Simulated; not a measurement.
# K2Sb2Mn2, PBE: a self-consistent calculation at fixed positions

Program: an electronic-structure code (development build), plane waves with its own PAW datasets. The cell is strained, with displaced atoms. It was generated, and needn't be a real material.

## Input

Lengths are in Å, energies in eV and positions fractional. Keys for the starting density, mixing and convergence are left out.

```yaml
crystal:
  lattice:
    - [4.570756, -0.020561, 0.101492]
    - [-0.020561, 4.511423, 0.044093]
    - [0.178056, 0.077356, 7.914442]
  atoms:
    - { symbol: K, position: [0.021532, 0.517733, 0.640691] }
    - { symbol: K, position: [0.497557, 0.948184, 0.335595] }
    - { symbol: Sb, position: [0.972695, 0.50097, 0.192494] }
    - { symbol: Sb, position: [0.519819, 0.957614, 0.757072] }
    - { symbol: Mn, position: [0.012618, 0.018106, 0.981139] }
    - { symbol: Mn, position: [0.497629, 0.526499, 0.982667] }
kpoints:
  mp_grid: { grid: [4, 4, 3], shift: [0.5, 0.5, 0.0] }
magnetization:
  spin_polarized: false
scf:
  occupations: { method: fermi_dirac, width: 0.0281 }
  lower_state_search: "off"
hamiltonian:
  pseudopotentials: { kind: paw }
  xc: pbe
basis:
  ecutwfc: 420
```

## Result

- Free energy: -23839.5741 eV per cell, -3973.2624 eV per atom (its zero depends on the PAW datasets)
- Energy extrapolated to zero smearing: -23839.5562 eV per cell
- Valence electrons: 78
- k-points at the start of the run: 24
- Spin: not polarised

Electrons near each atom are the smooth valence density's integral over a sphere (radii in Å: K 1.40, Sb 1.40, Mn 1.40). The spheres may overlap, only waves up to 11 Å⁻¹ are summed, and the values aren't ionic charges.

| Atom | Electrons |
|---|---|
| K 1 | 7.90 |
| K 2 | 7.90 |
| Sb 3 | 13.16 |
| Sb 4 | 13.17 |
| Mn 5 | 14.06 |
| Mn 6 | 14.11 |

Long-wave Fourier components of the smooth valence density, as its integral over the cell times exp(-iG·r), in electrons:

| h k l | d, Å | Re | Im |
|---|---|---|---|
| 0 0 1 | 7.907 | 24.4 | 3.41 |
| 1 0 0 | 4.567 | -0.19 | 1.27 |
| 0 1 0 | 4.511 | -0.62 | 6.67 |
| 1 0 1 | 4.034 | 3.65 | -10.5 |
| 0 0 2 | 3.954 | 0.05 | -1.49 |
| 0 1 1 | 3.952 | -4.05 | 10.2 |
| 0 1 -1 | 3.885 | -0.71 | -11.4 |
| 1 0 -1 | 3.880 | 1.42 | 10.6 |
| 1 -1 0 | 3.225 | -7.07 | 6.04 |
| 1 1 0 | 3.194 | -7.52 | -7.07 |
| 1 0 2 | 3.058 | 4.12 | -18.9 |
| 1 1 1 | 3.009 | 20.4 | -1.99 |
| 1 -1 1 | 3.005 | 18.8 | 3.51 |
| 0 1 2 | 3.003 | -4.27 | 13.2 |

This state isn't known to be the ground state.
